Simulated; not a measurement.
# Ti2Y2Ge2, a composed functional: a self-consistent calculation at fixed positions

Program: an electronic-structure code (development build), plane waves with its own PAW datasets. The cell is a known structure type with other elements put in, at an estimated volume. It was generated, and needn't be a real material.

## Input

Lengths are in Å, energies in eV and positions fractional. Keys for the starting density, mixing and convergence are left out.

```yaml
crystal:
  lattice:
    - [4.088423, 0.0, 0.0]
    - [0.0, 4.088423, 0.0]
    - [0.0, 0.0, 7.817359]
  atoms:
    - { symbol: Ti, position: [0.75, 0.25, 0.0] }
    - { symbol: Ti, position: [0.25, 0.75, 0.0] }
    - { symbol: "Y", position: [0.25, 0.25, 0.65] }
    - { symbol: "Y", position: [0.75, 0.75, 0.35] }
    - { symbol: Ge, position: [0.25, 0.25, 0.222] }
    - { symbol: Ge, position: [0.75, 0.75, 0.778] }
kpoints:
  mp_grid: { grid: [5, 5, 3], shift: [0.0, 0.0, 0.0] }
magnetization:
  spin_polarized: false
scf:
  occupations: { method: fermi_dirac }
  lower_state_search: "off"
hamiltonian:
  pseudopotentials: { kind: paw }
  xc: { exchange: { b88: 0.44, rpbe: 0.56 }, correlation: pbe }
basis:
  ecutwfc: 420
```

## Result

- Free energy: -21335.5551 eV per cell, -3555.9258 eV per atom (its zero depends on the PAW datasets)
- Energy extrapolated to zero smearing: -21335.4298 eV per cell
- Valence electrons: 74
- k-points at the start of the run: 12
- Spin: not polarised

Electrons near each atom are the smooth valence density's integral over a sphere (radii in Å: Ti 1.40, Y 1.40, Ge 1.40). The spheres may overlap, only waves up to 11 Å⁻¹ are summed, and the values aren't ionic charges.

| Atom | Electrons |
|---|---|
| Ti 1 | 10.94 |
| Ti 2 | 10.94 |
| Y 3 | 8.83 |
| Y 4 | 8.83 |
| Ge 5 | 13.15 |
| Ge 6 | 13.15 |

Long-wave Fourier components of the smooth valence density, as its integral over the cell times exp(-iG·r), in electrons:

| h k l | d, Å | Re | Im |
|---|---|---|---|
| 0 0 1 | 7.817 | 15.4 | 0.00 |
| 0 0 2 | 3.909 | -7.67 | 0.00 |
| 0 1 1 | 3.623 | -10.8 | 0.00 |
| 0 1 -1 | 3.623 | 10.8 | 0.00 |
| 1 0 1 | 3.623 | -10.8 | 0.00 |
| 1 0 -1 | 3.623 | 10.8 | 0.00 |
| 1 1 0 | 2.891 | -15.0 | 0.00 |
| 1 -1 0 | 2.891 | 15.0 | 0.00 |
| 0 1 2 | 2.825 | -15.6 | 0.00 |
| 0 1 -2 | 2.825 | 15.6 | 0.00 |
| 1 0 2 | 2.825 | -15.6 | 0.00 |
| 1 0 -2 | 2.825 | 15.6 | 0.00 |
| 1 1 1 | 2.712 | 15.5 | 0.00 |
| 1 1 -1 | 2.712 | 15.5 | 0.00 |

This state isn't known to be the ground state.
